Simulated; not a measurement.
# Cr3Se4, r2SCAN: a self-consistent calculation at fixed positions

Program: an electronic-structure code (development build), plane waves with its own PAW datasets. The cell is a known structure type with other elements put in, at an estimated volume. It was generated, and needn't be a real material.

## Input

Lengths are in Å, energies in eV and positions fractional. Keys for the starting density, mixing and convergence are left out.

```yaml
crystal:
  lattice:
    - [0.0, 3.580491, 0.0]
    - [5.947291, 0.0, 0.0]
    - [-2.819553, 1.790245, -5.884695]
  atoms:
    - { symbol: Cr, position: [0.0, 0.0, 0.0] }
    - { symbol: Cr, position: [0.263, 0.725, 0.474] }
    - { symbol: Cr, position: [0.737, 0.275, 0.526] }
    - { symbol: Se, position: [0.3635, 0.9915, 0.273] }
    - { symbol: Se, position: [0.6365, 0.0085, 0.727] }
    - { symbol: Se, position: [0.876, 0.444, 0.248] }
    - { symbol: Se, position: [0.124, 0.556, 0.752] }
kpoints:
  mp_grid: { grid: [5, 4, 3], shift: [0.0, 0.5, 0.5] }
magnetization:
  spin_polarized: false
scf:
  occupations: { method: fermi_dirac, width: 0.0314 }
  lower_state_search: "off"
hamiltonian:
  pseudopotentials: { kind: paw }
  xc: r2scan
basis:
  ecutwfc: 500
```

## Result

- Free energy: -32061.0072 eV per cell, -4580.1439 eV per atom (its zero depends on the PAW datasets)
- Energy extrapolated to zero smearing: -32060.9868 eV per cell
- Valence electrons: 106
- k-points at the start of the run: 30
- Spin: not polarised

Electrons near each atom are the smooth valence density's integral over a sphere (radii in Å: Cr 1.40, Se 1.40). The spheres may overlap, only waves up to 11 Å⁻¹ are summed, and the values aren't ionic charges.

| Atom | Electrons |
|---|---|
| Cr 1 | 13.46 |
| Cr 2 | 13.55 |
| Cr 3 | 13.55 |
| Se 4 | 15.27 |
| Se 5 | 15.27 |
| Se 6 | 15.25 |
| Se 7 | 15.25 |

Long-wave Fourier components of the smooth valence density, as its integral over the cell times exp(-iG·r), in electrons:

| h k l | d, Å | Re | Im |
|---|---|---|---|
| 0 0 1 | 5.885 | -15.8 | 0.00 |
| 0 1 0 | 5.363 | 9.89 | 0.00 |
| 0 1 -1 | 5.252 | 15.6 | 0.00 |
| 1 0 0 | 3.425 | 9.81 | 0.00 |
| 1 0 1 | 3.425 | 9.81 | 0.00 |
| 0 1 1 | 3.315 | 5.92 | 0.00 |
| 0 1 -2 | 3.236 | 13.2 | 0.00 |
| 1 1 0 | 3.067 | 5.58 | 0.00 |
| 1 -1 1 | 3.067 | 5.58 | 0.00 |
| 0 2 -1 | 2.973 | 8.46 | 0.00 |
| 0 0 2 | 2.942 | -15.4 | 0.00 |
| 1 1 1 | 2.735 | -41.0 | 0.00 |
| 1 -1 0 | 2.735 | -41.0 | 0.00 |
| 1 1 -1 | 2.705 | 27.3 | 0.00 |

This state isn't known to be the ground state.
